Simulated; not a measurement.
# B2Si2Sm, r2SCAN with spin-orbit coupling: a self-consistent calculation at fixed positions

Program: an electronic-structure code (development build), plane waves with its own PAW datasets. The cell is a known structure type with other elements put in, at an estimated volume. It was generated, and needn't be a real material.

## Input

Lengths are in Å, energies in eV and positions fractional. Keys for the starting density, mixing and convergence are left out.

```yaml
crystal:
  lattice:
    - [0.0, 3.806382, 0.0]
    - [3.806382, 0.0, 0.0]
    - [1.903191, 1.903191, -4.691696]
  atoms:
    - { symbol: B, position: [0.75, 0.25, 0.5] }
    - { symbol: B, position: [0.25, 0.75, 0.5] }
    - { symbol: Si, position: [0.375, 0.375, 0.25] }
    - { symbol: Si, position: [0.625, 0.625, 0.75] }
    - { symbol: Sm, position: [0.0, 0.0, 0.0], spin: 5, spin_axis: [0.0, 1.0, 0.0] }
kpoints:
  mp_grid: { grid: [5, 5, 4], shift: [0.5, 0.5, 0.0] }
magnetization:
  noncollinear: true
  spin_orbit: true
scf:
  occupations: { method: cold, width: 0.145 }
hamiltonian:
  pseudopotentials: { kind: paw_fr }
  xc: r2scan
basis:
  ecutwfc: 500
```

## Result

- Free energy: -9830.3306 eV per cell, -1966.0661 eV per atom (its zero depends on the PAW datasets)
- Energy extrapolated to zero smearing: -9830.3306 eV per cell
- Valence electrons: 30
- k-points at the start of the run: 51
- Spin: spinor wavefunctions
- Total spin moment of the cell: about (0.0, 6.2, 0.0) μB

Electrons near each atom are the smooth valence density's integral over a sphere (radii in Å: B 1.15, Si 1.40, Sm 1.40). The spheres may overlap, only waves up to 11 Å⁻¹ are summed, and the values aren't ionic charges. The spin moments are the program's own, under a smooth weight round each atom that overlaps its neighbours', so an atom can show some of a neighbour's spin and they needn't add up to the total.

| Atom | Electrons | Spin moment (x, y, z), μB |
|---|---|---|
| B 1 | 2.68 | 0.00, 0.02, 0.00 |
| B 2 | 2.68 | 0.00, 0.02, 0.00 |
| Si 3 | 3.78 | 0.00, 0.08, 0.00 |
| Si 4 | 3.78 | 0.00, 0.08, 0.00 |
| Sm 5 | 13.96 | 0.00, 5.31, 0.00 |

Long-wave Fourier components of the smooth valence density, as its integral over the cell times exp(-iG·r), in electrons:

| h k l | d, Å | Re | Im |
|---|---|---|---|
| 0 0 1 | 4.692 | 7.76 | 0.00 |
| 0 1 0 | 3.527 | 7.81 | 0.00 |
| 0 1 1 | 3.527 | 7.82 | 0.00 |
| 1 0 0 | 3.527 | 7.81 | 0.00 |
| 1 0 1 | 3.527 | 7.81 | 0.00 |
| 1 1 1 | 2.692 | 6.94 | 0.00 |
| 1 -1 0 | 2.692 | 6.94 | 0.00 |
| 0 1 2 | 2.417 | 7.47 | 0.00 |
| 0 1 -1 | 2.417 | 7.47 | 0.00 |
| 1 0 2 | 2.417 | 7.46 | 0.00 |
| 1 0 -1 | 2.417 | 7.47 | 0.00 |
| 0 0 2 | 2.346 | 7.33 | 0.00 |
| 1 1 0 | 2.335 | 8.16 | 0.00 |
| 1 1 2 | 2.335 | 8.15 | 0.00 |

A later search on this cell and these settings reached a state 15 meV per atom lower, so the state above isn't the ground state. An open f shell has many self-consistent states, and a run often ends in a higher one.
